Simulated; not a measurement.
# YS, BLYP: a self-consistent calculation at fixed positions

Program: an electronic-structure code (development build), plane waves with its own PAW datasets. The cell matches entry 1539528 of the Crystallography Open Database, at 0.973 times its volume per atom.

## Input

Lengths are in Å, energies in eV and positions fractional. Keys for the starting density, mixing and convergence are left out.

```yaml
crystal:
  lattice:
    - [0.0, 2.718788, 2.718788]
    - [2.718788, 0.0, 2.718788]
    - [2.718788, 2.718788, 0.0]
  atoms:
    - { symbol: "Y", position: [0.5, 0.5, 0.5] }
    - { symbol: S, position: [0.0, 0.0, 0.0] }
kpoints:
  mp_grid: { grid: [6, 6, 6], shift: [0.0, 0.0, 0.0] }
magnetization:
  spin_polarized: false
scf:
  occupations: { method: fermi_dirac, width: 0.0247 }
  lower_state_search: "off"
hamiltonian:
  pseudopotentials: { kind: paw }
  xc: blyp
basis:
  ecutwfc: 420
```

## Result

- Free energy: -4771.7729 eV per cell, -2385.8864 eV per atom (its zero depends on the PAW datasets)
- Energy extrapolated to zero smearing: -4771.7724 eV per cell
- Valence electrons: 17
- k-points at the start of the run: 16
- Spin: not polarised

Electrons near each atom are the smooth valence density's integral over a sphere (radii in Å: Y 1.40, S 1.32). The spheres may overlap, only waves up to 11 Å⁻¹ are summed, and the values aren't ionic charges.

| Atom | Electrons |
|---|---|
| Y 1 | 9.04 |
| S 2 | 5.61 |

Long-wave Fourier components of the smooth valence density, as its integral over the cell times exp(-iG·r), in electrons:

| h k l | d, Å | Re | Im |
|---|---|---|---|
| 0 0 1 | 3.139 | -2.65 | 0.00 |
| 0 1 0 | 3.139 | -2.65 | 0.00 |
| 1 0 0 | 3.139 | -2.65 | 0.00 |
| 1 1 1 | 3.139 | -2.65 | 0.00 |
| 0 1 1 | 2.719 | 6.92 | 0.00 |
| 1 0 1 | 2.719 | 6.92 | 0.00 |
| 1 1 0 | 2.719 | 6.92 | 0.00 |
| 0 1 -1 | 1.923 | 3.28 | 0.00 |
| 1 0 -1 | 1.923 | 3.28 | 0.00 |
| 1 1 2 | 1.923 | 3.28 | 0.00 |
| 1 -1 0 | 1.923 | 3.28 | 0.00 |
| 1 2 1 | 1.923 | 3.28 | 0.00 |
| 2 1 1 | 1.923 | 3.28 | 0.00 |
| 0 1 2 | 1.639 | -1.58 | 0.00 |

This state isn't known to be the ground state.
